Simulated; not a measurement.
# TbCu, PBE: a self-consistent calculation at fixed positions

Program: an electronic-structure code (development build), plane waves with its own PAW datasets. The cell is a crystal's, with a point defect. It was generated, and needn't be a real material.

## Input

Lengths are in Å, energies in eV and positions fractional. Keys for the starting density, mixing and convergence are left out.

```yaml
crystal:
  lattice:
    - [3.470046, 0.00052, -0.005345]
    - [0.00052, 3.460508, 0.003247]
    - [-0.005409, 0.003286, 3.514069]
  atoms:
    - { symbol: Tb, position: [0.992998, 0.989071, 0.053571] }
    - { symbol: Cu, position: [0.500961, 0.483758, 0.492912] }
kpoints:
  mp_grid: { grid: [5, 5, 5], shift: [0.5, 0.0, 0.5] }
magnetization:
  spin_polarized: false
scf:
  occupations: { method: fermi_dirac }
  lower_state_search: "off"
hamiltonian:
  pseudopotentials: { kind: paw }
  xc: pbe
basis:
  ecutwfc: 420
```

## Result

- Free energy: -16564.2648 eV per cell, -8282.1324 eV per atom (its zero depends on the PAW datasets)
- Energy extrapolated to zero smearing: -16563.8630 eV per cell
- Valence electrons: 38
- k-points at the start of the run: 63
- Spin: not polarised

Electrons near each atom are the smooth valence density's integral over a sphere (radii in Å: Tb 1.40, Cu 1.40). The spheres may overlap, only waves up to 11 Å⁻¹ are summed, and the values aren't ionic charges.

| Atom | Electrons |
|---|---|
| Tb 1 | 16.92 |
| Cu 2 | 18.43 |

Long-wave Fourier components of the smooth valence density, as its integral over the cell times exp(-iG·r), in electrons:

| h k l | d, Å | Re | Im |
|---|---|---|---|
| 0 0 1 | 3.514 | -3.30 | -5.00 |
| 1 0 0 | 3.470 | -2.64 | 0.66 |
| 0 1 0 | 3.461 | -2.57 | -0.70 |
| 1 0 -1 | 2.473 | 22.3 | 2.99 |
| 0 1 1 | 2.468 | 22.5 | -0.68 |
| 1 0 1 | 2.465 | 22.5 | -2.32 |
| 0 1 -1 | 2.463 | 22.1 | 4.62 |
| 1 1 0 | 2.451 | 22.7 | 2.35 |
| 1 -1 0 | 2.450 | 22.7 | -1.65 |
| 1 -1 -1 | 2.013 | -3.72 | 4.15 |
| 1 1 -1 | 2.011 | -4.24 | 2.84 |
| 1 1 1 | 2.009 | -3.56 | -3.34 |
| 1 -1 1 | 2.006 | -3.97 | -2.05 |
| 0 0 2 | 1.757 | 15.1 | -3.03 |

This state isn't known to be the ground state.
